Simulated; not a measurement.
# Tl4Cs8F24Bi4, r2SCAN: a self-consistent calculation at fixed positions

Program: an electronic-structure code (development build), plane waves with its own PAW datasets. The cell is a slab in vacuum. It was generated, and needn't be a real material.

## Input

Lengths are in Å, energies in eV and positions fractional. Keys for the starting density, mixing and convergence are left out.

```yaml
crystal:
  lattice:
    - [6.906998, 0.0, 0.0]
    - [-3.423975, 6.062209, 0.0]
    - [0.0, 0.0, 30.966243]
  atoms:
    - { symbol: Tl, position: [0.813565, 0.239949, 0.154412] }
    - { symbol: Tl, position: [0.134428, 0.874946, 0.343323] }
    - { symbol: Tl, position: [0.505656, 0.565057, 0.526989] }
    - { symbol: Tl, position: [0.858038, 0.24143, 0.709728] }
    - { symbol: Cs, position: [0.465939, 0.54798, 0.110606] }
    - { symbol: Cs, position: [0.779571, 0.193967, 0.298477] }
    - { symbol: Cs, position: [0.167734, 0.905139, 0.476123] }
    - { symbol: Cs, position: [0.497417, 0.548631, 0.655827] }
    - { symbol: Cs, position: [0.806286, 0.216091, 0.027225] }
    - { symbol: Cs, position: [0.13178, 0.907027, 0.205612] }
    - { symbol: Cs, position: [0.498357, 0.547346, 0.38833] }
    - { symbol: Cs, position: [0.867312, 0.244989, 0.5677] }
    - { symbol: F, position: [0.442657, 0.045005, 0.115306] }
    - { symbol: F, position: [0.7649, 0.679297, 0.292578] }
    - { symbol: F, position: [0.140009, 0.350663, 0.471809] }
    - { symbol: F, position: [0.492598, 0.016112, 0.659838] }
    - { symbol: F, position: [0.287251, 0.17576, 0.020945] }
    - { symbol: F, position: [0.599587, 0.827697, 0.207576] }
    - { symbol: F, position: [0.980246, 0.53301, 0.392254] }
    - { symbol: F, position: [0.301965, 0.168168, 0.574118] }
    - { symbol: F, position: [0.869212, 0.73226, 0.027644] }
    - { symbol: F, position: [0.135024, 0.396954, 0.201453] }
    - { symbol: F, position: [0.479091, 0.061721, 0.39102] }
    - { symbol: F, position: [0.866251, 0.746904, 0.569059] }
    - { symbol: F, position: [0.9447, 0.546166, 0.107982] }
    - { symbol: F, position: [0.363234, 0.290387, 0.288982] }
    - { symbol: F, position: [0.66014, 0.920305, 0.475176] }
    - { symbol: F, position: [0.986357, 0.544989, 0.662187] }
    - { symbol: F, position: [0.962006, 0.012669, 0.10867] }
    - { symbol: F, position: [0.324118, 0.715489, 0.291383] }
    - { symbol: F, position: [0.714936, 0.371207, 0.471157] }
    - { symbol: F, position: [0.008316, 0.00286, 0.652493] }
    - { symbol: F, position: [0.242418, 0.735876, 0.027571] }
    - { symbol: F, position: [0.643011, 0.394105, 0.214221] }
    - { symbol: F, position: [0.965458, 0.048381, 0.383418] }
    - { symbol: F, position: [0.325322, 0.753229, 0.576715] }
    - { symbol: Bi, position: [0.125361, 0.852832, 0.076413] }
    - { symbol: Bi, position: [0.474484, 0.552729, 0.254033] }
    - { symbol: Bi, position: [0.803432, 0.20187, 0.426632] }
    - { symbol: Bi, position: [0.170628, 0.928972, 0.622955] }
kpoints:
  mp_grid: { grid: [3, 3, 1], shift: [0.0, 0.0, 0.0] }
magnetization:
  spin_polarized: false
scf:
  occupations: { method: fermi_dirac, width: 0.023 }
  lower_state_search: "off"
hamiltonian:
  pseudopotentials: { kind: paw }
  xc: r2scan
basis:
  ecutwfc: 500
```

## Result

- Free energy: -160425.5415 eV per cell, -4010.6385 eV per atom (its zero depends on the PAW datasets)
- Energy extrapolated to zero smearing: -160425.5293 eV per cell
- Valence electrons: 352
- k-points at the start of the run: 5
- Spin: not polarised

Electrons near each atom are the smooth valence density's integral over a sphere (radii in Å: Tl 1.40, Cs 1.40, F 0.96, Bi 1.40). The spheres may overlap, only waves up to 11 Å⁻¹ are summed, and the values aren't ionic charges.

| Atom | Electrons |
|---|---|
| Tl 1 | 11.18 |
| Tl 2 | 11.18 |
| Tl 3 | 11.13 |
| Tl 4 | 11.14 |
| Cs 5 | 6.66 |
| Cs 6 | 6.66 |
| Cs 7 | 6.67 |
| Cs 8 | 6.66 |
| Cs 9 | 6.66 |
| Cs 10 | 6.66 |
| Cs 11 | 6.66 |
| Cs 12 | 6.66 |
| F 13 | 6.70 |
| F 14 | 6.73 |
| F 15 | 6.67 |
| F 16 | 6.69 |
| F 17 | 6.63 |
| F 18 | 6.71 |
| F 19 | 6.70 |
| F 20 | 6.73 |
| F 21 | 6.70 |
| F 22 | 6.67 |
| F 23 | 6.71 |
| F 24 | 6.68 |
| F 25 | 6.75 |
| F 26 | 6.81 |
| F 27 | 6.70 |
| F 28 | 6.68 |
| F 29 | 6.71 |
| F 30 | 6.72 |
| F 31 | 6.73 |
| F 32 | 6.98 |
| F 33 | 6.72 |
| F 34 | 6.69 |
| F 35 | 6.71 |
| F 36 | 6.68 |
| Bi 37 | 12.79 |
| Bi 38 | 12.91 |
| Bi 39 | 12.63 |
| Bi 40 | 13.40 |

Long-wave Fourier components of the smooth valence density, as its integral over the cell times exp(-iG·r), in electrons:

| h k l | d, Å | Re | Im |
|---|---|---|---|
| 0 0 1 | 30.966 | -69.9 | -92.5 |
| 0 0 2 | 15.483 | 17.0 | -74.3 |
| 0 0 3 | 10.322 | 30.1 | -15.5 |
| 0 0 4 | 7.742 | -16.4 | -6.54 |
| 0 0 5 | 6.193 | -0.34 | -43.3 |
| 0 1 0 | 6.062 | 14.0 | 1.09 |
| 1 0 0 | 6.014 | 19.4 | -0.23 |
| 1 -1 0 | 5.989 | -12.0 | -15.8 |
| 0 1 1 | 5.949 | 3.58 | 20.2 |
| 0 1 -1 | 5.949 | -5.32 | -5.22 |
| 1 0 1 | 5.904 | 12.8 | 5.41 |
| 1 0 -1 | 5.904 | 4.76 | -18.3 |
| 1 -1 1 | 5.880 | -2.47 | -17.6 |
| 1 -1 -1 | 5.880 | -3.61 | -5.41 |

This state isn't known to be the ground state.
